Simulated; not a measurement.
# Bi2, PBE: a self-consistent calculation at fixed positions

Program: an electronic-structure code (development build), plane waves with its own PAW datasets. The cell matches entry 8100521 of the Crystallography Open Database, at 0.998 times its volume per atom.

## Input

Lengths are in Å, energies in eV and positions fractional. Keys for the starting density, mixing and convergence are left out.

```yaml
crystal:
  lattice:
    - [3.334184, 3.05348, 0.0]
    - [3.334184, -3.05348, 0.0]
    - [1.150257, 0.0, -3.090967]
  atoms:
    - { symbol: Bi, position: [0.2518, 0.2518, 0.851] }
    - { symbol: Bi, position: [0.7482, 0.7482, 0.149] }
kpoints:
  mp_grid: { grid: [4, 4, 6], shift: [0.5, 0.5, 0.5] }
magnetization:
  spin_polarized: false
scf:
  occupations: { method: fermi_dirac }
  lower_state_search: "off"
hamiltonian:
  pseudopotentials: { kind: paw }
  xc: pbe
basis:
  ecutwfc: 420
```

## Result

- Free energy: -24792.9334 eV per cell, -12396.4667 eV per atom (its zero depends on the PAW datasets)
- Energy extrapolated to zero smearing: -24792.9120 eV per cell
- Valence electrons: 30
- k-points at the start of the run: 30
- Spin: not polarised

Electrons near each atom are the smooth valence density's integral over a sphere (radii in Å: Bi 1.40). The spheres may overlap, only waves up to 11 Å⁻¹ are summed, and the values aren't ionic charges.

| Atom | Electrons |
|---|---|
| Bi 1 | 12.80 |
| Bi 2 | 12.80 |

Long-wave Fourier components of the smooth valence density, as its integral over the cell times exp(-iG·r), in electrons:

| h k l | d, Å | Re | Im |
|---|---|---|---|
| 0 1 0 | 4.368 | -0.24 | 0.00 |
| 1 0 0 | 4.368 | -0.24 | 0.00 |
| 1 1 0 | 3.125 | -16.4 | 0.00 |
| 0 0 1 | 3.091 | 9.64 | 0.00 |
| 1 -1 0 | 3.054 | 16.0 | 0.00 |
| 0 1 1 | 2.875 | 12.0 | 0.00 |
| 1 0 1 | 2.875 | 12.0 | 0.00 |
| 1 1 1 | 2.723 | -8.61 | 0.00 |
| 0 1 -1 | 2.275 | -8.85 | 0.00 |
| 1 0 -1 | 2.275 | -8.85 | 0.00 |
| 0 2 0 | 2.184 | -10.2 | 0.00 |
| 2 0 0 | 2.184 | -10.2 | 0.00 |
| 1 -1 1 | 2.172 | 5.97 | 0.00 |
| 1 -1 -1 | 2.172 | 5.97 | 0.00 |

This state isn't known to be the ground state.
